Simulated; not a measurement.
# AuSn, a composed functional: a self-consistent calculation at fixed positions

Program: an electronic-structure code (development build), plane waves with its own PAW datasets. The cell is a known structure type with other elements put in, then strained and with its atoms displaced. It was generated, and needn't be a real material.

## Input

Lengths are in Å, energies in eV and positions fractional. Keys for the starting density, mixing and convergence are left out.

```yaml
crystal:
  lattice:
    - [3.469601, -0.001416, 0.017236]
    - [-0.001416, 3.504495, 0.072901]
    - [0.017236, 0.072901, 3.425804]
  atoms:
    - { symbol: Au, position: [0.02323, 0.000536, 0.001637] }
    - { symbol: Sn, position: [0.505488, 0.478177, 0.53207] }
kpoints:
  mp_grid: { grid: [5, 5, 5], shift: [0.0, 0.0, 0.0] }
magnetization:
  spin_polarized: false
scf:
  occupations: { method: fermi_dirac }
  lower_state_search: "off"
hamiltonian:
  pseudopotentials: { kind: paw }
  xc: { exchange: r2scan, correlation: pbe }
basis:
  ecutwfc: 500
```

## Result

- Free energy: -19199.6870 eV per cell, -9599.8435 eV per atom (its zero depends on the PAW datasets)
- Energy extrapolated to zero smearing: -19199.6647 eV per cell
- Valence electrons: 33
- k-points at the start of the run: 63
- Spin: not polarised

Electrons near each atom are the smooth valence density's integral over a sphere (radii in Å: Au 1.40, Sn 1.40). The spheres may overlap, only waves up to 11 Å⁻¹ are summed, and the values aren't ionic charges.

| Atom | Electrons |
|---|---|
| Au 1 | 17.88 |
| Sn 2 | 12.17 |

Long-wave Fourier components of the smooth valence density, as its integral over the cell times exp(-iG·r), in electrons:

| h k l | d, Å | Re | Im |
|---|---|---|---|
| 0 1 0 | 3.502 | 4.18 | -1.30 |
| 1 0 0 | 3.470 | 3.93 | -1.60 |
| 0 0 1 | 3.423 | 4.22 | 1.68 |
| 0 1 1 | 2.501 | 16.5 | -0.57 |
| 1 -1 0 | 2.466 | 16.1 | -2.50 |
| 1 1 0 | 2.463 | 16.1 | -0.76 |
| 1 0 1 | 2.449 | 15.9 | -3.03 |
| 1 0 -1 | 2.425 | 15.8 | -0.20 |
| 0 1 -1 | 2.398 | 15.4 | 2.20 |
| 1 1 1 | 2.035 | 1.82 | -0.62 |
| 1 -1 -1 | 2.023 | 1.80 | -1.11 |
| 1 -1 1 | 1.980 | 2.04 | 0.83 |
| 1 1 -1 | 1.966 | 1.90 | -2.48 |
| 0 2 0 | 1.751 | 9.64 | 1.13 |

This state isn't known to be the ground state.
